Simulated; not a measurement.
# Au5Sn2S7Se, a composed functional: a self-consistent calculation at fixed positions

Program: an electronic-structure code (development build), plane waves with its own PAW datasets. The cell is a crystal's, with a point defect. It was generated, and needn't be a real material.

## Input

Lengths are in Å, energies in eV and positions fractional. Keys for the starting density, mixing and convergence are left out.

```yaml
crystal:
  lattice:
    - [0.009502, 5.650261, 0.029834]
    - [6.568106, -2.814534, -0.072695]
    - [1.396843, -0.044323, -8.856793]
  atoms:
    - { symbol: Au, position: [0.78177, 0.990465, 0.495719] }
    - { symbol: Au, position: [0.631858, 0.696014, 0.933109] }
    - { symbol: Au, position: [0.916058, 0.304987, 0.058883] }
    - { symbol: Au, position: [0.492219, 0.431737, 0.358917] }
    - { symbol: Au, position: [0.042889, 0.547116, 0.636714] }
    - { symbol: Sn, position: [0.357159, 0.156656, 0.768228] }
    - { symbol: Sn, position: [0.171171, 0.849343, 0.215296] }
    - { symbol: S, position: [0.987689, 0.009221, 0.013106] }
    - { symbol: S, position: [0.129537, 0.295366, 0.561132] }
    - { symbol: S, position: [0.852709, 0.701068, 0.436099] }
    - { symbol: S, position: [0.434245, 0.824908, 0.708877] }
    - { symbol: S, position: [0.594612, 0.156787, 0.286912] }
    - { symbol: S, position: [0.747379, 0.444606, 0.862657] }
    - { symbol: S, position: [0.305592, 0.566917, 0.149682] }
    - { symbol: Se, position: [0.44738, 0.240042, 0.06596] }
kpoints:
  mp_grid: { grid: [4, 3, 2], shift: [0.5, 0.5, 0.5] }
magnetization:
  spin_polarized: false
scf:
  occupations: { method: fermi_dirac }
  lower_state_search: "off"
hamiltonian:
  pseudopotentials: { kind: paw }
  xc: { exchange: pbe, correlation: pbe }
total_charge: 1
basis:
  ecutwfc: 420
```

## Result

- Free energy: -89584.3322 eV per cell, -5972.2888 eV per atom (its zero depends on the PAW datasets)
- Energy extrapolated to zero smearing: -89584.2303 eV per cell
- Valence electrons: 180
- k-points at the start of the run: 12
- Spin: not polarised

Electrons near each atom are the smooth valence density's integral over a sphere (radii in Å: Au 1.40, Sn 1.40, S 1.32, Se 1.40). The spheres may overlap, only waves up to 11 Å⁻¹ are summed, and the values aren't ionic charges.

| Atom | Electrons |
|---|---|
| Au 1 | 17.86 |
| Au 2 | 17.91 |
| Au 3 | 18.08 |
| Au 4 | 17.95 |
| Au 5 | 18.00 |
| Sn 6 | 12.10 |
| Sn 7 | 12.23 |
| S 8 | 5.43 |
| S 9 | 5.49 |
| S 10 | 5.47 |
| S 11 | 5.25 |
| S 12 | 5.47 |
| S 13 | 5.66 |
| S 14 | 5.38 |
| Se 15 | 15.35 |

Long-wave Fourier components of the smooth valence density, as its integral over the cell times exp(-iG·r), in electrons:

| h k l | d, Å | Re | Im |
|---|---|---|---|
| 0 0 1 | 8.844 | 9.68 | -6.63 |
| 0 1 0 | 6.484 | -13.6 | -15.3 |
| 0 1 1 | 5.695 | -12.5 | -14.4 |
| 1 0 0 | 5.189 | -8.29 | 8.89 |
| 1 -1 0 | 5.170 | 7.51 | -6.09 |
| 0 1 -1 | 4.862 | 6.01 | -9.65 |
| 1 -1 -1 | 4.617 | 9.55 | -4.26 |
| 1 0 1 | 4.589 | -12.7 | 6.93 |
| 0 0 2 | 4.422 | 20.8 | -10.5 |
| 1 0 -1 | 4.370 | -9.60 | -8.75 |
| 1 -1 1 | 4.324 | -5.11 | -17.9 |
| 0 1 2 | 3.970 | -9.96 | -9.29 |
| 1 -1 -2 | 3.493 | 9.83 | -8.89 |
| 1 0 2 | 3.463 | -10.5 | 2.80 |

This state isn't known to be the ground state.
